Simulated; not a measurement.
# Pb2Cl2F2, HSE06: a self-consistent calculation at fixed positions

Program: an electronic-structure code (development build), plane waves with its own PAW datasets. The cell is strained, with displaced atoms. It was generated, and needn't be a real material.

## Input

Lengths are in Å, energies in eV and positions fractional. Keys for the starting density, mixing and convergence are left out.

```yaml
crystal:
  lattice:
    - [3.968866, 0.036457, -0.02007]
    - [0.036457, 3.966682, -0.073282]
    - [-0.035381, -0.129184, 6.750451]
  atoms:
    - { symbol: Pb, position: [0.002325, 0.555586, 0.218876] }
    - { symbol: Pb, position: [0.573881, 0.971726, 0.828673] }
    - { symbol: Cl, position: [0.987798, 0.464525, 0.654496] }
    - { symbol: Cl, position: [0.472928, 0.943852, 0.372213] }
    - { symbol: F, position: [0.510008, 0.466173, 0.99347] }
    - { symbol: F, position: [0.064354, 0.025005, 0.982292] }
kpoints:
  mp_grid: { grid: [3, 3, 2], shift: [0, 0, 0] }
magnetization:
  spin_polarized: false
scf:
  occupations: { method: fermi_dirac }
hamiltonian:
  pseudopotentials: { kind: paw }
  xc: hse06
basis:
  ecutwfc: 420
```

## Result

The hybrid ran on the mesh above. Its free energy and density were then corrected to a 5×5×3 mesh, by adding the change that a PBE run showed between the two meshes.

- Free energy: -27600.1411 eV per cell, -4600.0235 eV per atom (its zero depends on the PAW datasets)
- Valence electrons: 56
- k-points at the start of the run: 10
- Spin: not polarised

Electrons near each atom are the smooth valence density's integral over a sphere (radii in Å: Pb 1.40, Cl 1.28, F 0.96). The spheres may overlap, only waves up to 11 Å⁻¹ are summed, and the values aren't ionic charges.

| Atom | Electrons |
|---|---|
| Pb 1 | 11.83 |
| Pb 2 | 11.98 |
| Cl 3 | 6.30 |
| Cl 4 | 6.29 |
| F 5 | 6.79 |
| F 6 | 6.79 |

Long-wave Fourier components of the smooth valence density, as its integral over the cell times exp(-iG·r), in electrons:

| h k l | d, Å | Re | Im |
|---|---|---|---|
| 0 0 1 | 6.747 | 13.6 | 0.59 |
| 1 0 0 | 3.968 | 0.54 | 1.57 |
| 0 1 0 | 3.964 | 0.25 | 3.18 |
| 0 1 -1 | 3.475 | -1.44 | -10.7 |
| 1 0 -1 | 3.435 | 2.04 | 8.24 |
| 1 0 1 | 3.406 | -5.88 | -7.96 |
| 0 0 2 | 3.373 | -2.51 | 5.73 |
| 0 1 1 | 3.363 | 5.35 | 7.80 |
| 1 1 0 | 2.830 | -9.44 | -0.25 |
| 1 -1 0 | 2.780 | -8.07 | 0.18 |
| 1 1 -1 | 2.642 | 7.96 | 0.18 |
| 0 1 -2 | 2.618 | 4.34 | -17.9 |
| 1 -1 1 | 2.588 | 4.41 | 0.06 |
| 1 0 -2 | 2.583 | -2.75 | 8.64 |

This state isn't known to be the ground state.
